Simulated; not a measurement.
# Zn6P4, a composed functional: a self-consistent calculation at fixed positions

Program: an electronic-structure code (development build), plane waves with its own PAW datasets. The cell is strained, with displaced atoms. It was generated, and needn't be a real material.

## Input

Lengths are in Å, energies in eV and positions fractional. Keys for the starting density, mixing and convergence are left out.

```yaml
crystal:
  lattice:
    - [5.75644, 0.035879, 0.037561]
    - [0.035879, 5.800919, 0.038391]
    - [0.037561, 0.038391, 5.706124]
  atoms:
    - { symbol: Zn, position: [0.027565, 0.520102, 0.45976] }
    - { symbol: Zn, position: [0.009652, 0.473334, 0.01555] }
    - { symbol: Zn, position: [0.493204, 0.979658, 0.501157] }
    - { symbol: Zn, position: [0.969522, 0.98259, 0.527657] }
    - { symbol: Zn, position: [0.483544, 0.980568, 0.009643] }
    - { symbol: Zn, position: [0.499011, 0.522598, 0.00949] }
    - { symbol: P, position: [0.251693, 0.268533, 0.261432] }
    - { symbol: P, position: [0.246197, 0.736993, 0.761262] }
    - { symbol: P, position: [0.745218, 0.678291, 0.252154] }
    - { symbol: P, position: [0.75558, 0.270587, 0.789688] }
kpoints:
  mp_grid: { grid: [3, 3, 3], shift: [0.0, 0.5, 0.0] }
magnetization:
  spin_polarized: false
scf:
  occupations: { method: cold, width: 0.2224 }
  lower_state_search: "off"
hamiltonian:
  pseudopotentials: { kind: paw }
  xc: { exchange: rpbe, correlation: none }
basis:
  ecutwfc: 420
```

## Result

- Free energy: -22680.3240 eV per cell, -2268.0324 eV per atom (its zero depends on the PAW datasets)
- Energy extrapolated to zero smearing: -22680.3383 eV per cell
- Valence electrons: 92
- k-points at the start of the run: 14
- Spin: not polarised

Electrons near each atom are the smooth valence density's integral over a sphere (radii in Å: Zn 1.40, P 1.39). The spheres may overlap, only waves up to 11 Å⁻¹ are summed, and the values aren't ionic charges.

| Atom | Electrons |
|---|---|
| Zn 1 | 11.57 |
| Zn 2 | 11.60 |
| Zn 3 | 11.11 |
| Zn 4 | 11.10 |
| Zn 5 | 11.16 |
| Zn 6 | 11.58 |
| P 7 | 4.72 |
| P 8 | 4.65 |
| P 9 | 4.80 |
| P 10 | 4.55 |

Long-wave Fourier components of the smooth valence density, as its integral over the cell times exp(-iG·r), in electrons:

| h k l | d, Å | Re | Im |
|---|---|---|---|
| 0 1 0 | 5.800 | -2.86 | 4.47 |
| 1 0 0 | 5.756 | -0.22 | -2.02 |
| 0 0 1 | 5.705 | 1.33 | -3.15 |
| 1 1 0 | 4.111 | -18.5 | -1.60 |
| 0 1 1 | 4.095 | -19.3 | 3.23 |
| 1 0 1 | 4.079 | -19.0 | -1.06 |
| 1 -1 0 | 4.061 | -19.1 | 4.82 |
| 0 1 -1 | 4.041 | -18.7 | -8.86 |
| 1 0 -1 | 4.026 | -17.4 | -0.35 |
| 1 1 1 | 3.365 | 0.16 | 5.33 |
| 1 -1 -1 | 3.308 | -0.54 | 5.60 |
| 1 -1 1 | 3.308 | -1.20 | -2.50 |
| 1 1 -1 | 3.306 | 1.50 | -20.6 |
| 0 2 0 | 2.900 | 41.8 | 3.48 |

This state isn't known to be the ground state.
